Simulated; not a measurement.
# YbCH4O, PBE: a self-consistent calculation at fixed positions

Program: an electronic-structure code (development build), plane waves with its own PAW datasets. The system is an isolated atom, molecule or cluster in a periodic box.

## Input

Lengths are in Å, energies in eV and positions fractional. Keys for the starting density, mixing and convergence are left out.

```yaml
crystal:
  lattice:
    - [16.669212, 0.0, 0.0]
    - [0.0, 16.669212, 0.0]
    - [0.0, 0.0, 16.669212]
  atoms:
    - { symbol: Yb, position: [0.5, 0.5, 0.5] }
    - { symbol: C, position: [0.631206504, 0.5, 0.591021956] }
    - { symbol: H, position: [0.613752184, 0.5, 0.654039417] }
    - { symbol: H, position: [0.666528704, 0.446542915, 0.577963017] }
    - { symbol: H, position: [0.666528704, 0.553457085, 0.577963017] }
    - { symbol: O, position: [0.37594251, 0.5, 0.586062467] }
    - { symbol: H, position: [0.385824541, 0.5, 0.64345854] }
kpoints:
  mp_grid: { grid: [1, 1, 1], shift: [0.0, 0.0, 0.0] }
magnetization:
  spin_polarized: false
scf:
  occupations: { method: fermi_dirac }
  lower_state_search: "off"
hamiltonian:
  pseudopotentials: { kind: paw }
  xc: pbe
basis:
  ecutwfc: 420
```

## Result

- Free energy: -14675.8880 eV per cell, -2096.5554 eV per atom (its zero depends on the PAW datasets)
- Energy extrapolated to zero smearing: -14675.8540 eV per cell
- Valence electrons: 38
- k-points at the start of the run: 1
- Spin: not polarised

Electrons near each atom are the smooth valence density's integral over a sphere (radii in Å: Yb 1.40, C 1.06, H 0.66, O 0.95). The spheres may overlap, only waves up to 11 Å⁻¹ are summed, and the values aren't ionic charges.

| Atom | Electrons |
|---|---|
| Yb 1 | 21.94 |
| C 2 | 4.31 |
| H 3 | 0.87 |
| H 4 | 0.87 |
| H 5 | 0.87 |
| O 6 | 5.71 |
| H 7 | 1.05 |

Long-wave Fourier components of the smooth valence density, as its integral over the cell times exp(-iG·r), in electrons:

| h k l | d, Å | Re | Im |
|---|---|---|---|
| 0 0 1 | 16.669 | -34.9 | 8.07 |
| 0 1 0 | 16.669 | -37.4 | 0.00 |
| 1 0 0 | 16.669 | -32.8 | 0.27 |
| 0 1 1 | 11.787 | 34.4 | -7.89 |
| 0 1 -1 | 11.787 | 34.4 | 7.89 |
| 1 0 1 | 11.787 | 30.4 | -5.61 |
| 1 0 -1 | 11.787 | 30.7 | 5.32 |
| 1 1 0 | 11.787 | 32.3 | -0.17 |
| 1 -1 0 | 11.787 | 32.3 | -0.17 |
| 1 1 1 | 9.624 | -30.0 | 5.40 |
| 1 1 -1 | 9.624 | -30.2 | -5.29 |
| 1 -1 1 | 9.624 | -30.0 | 5.40 |
| 1 -1 -1 | 9.624 | -30.2 | -5.29 |
| 0 0 2 | 8.335 | 27.3 | -12.5 |

This state isn't known to be the ground state.
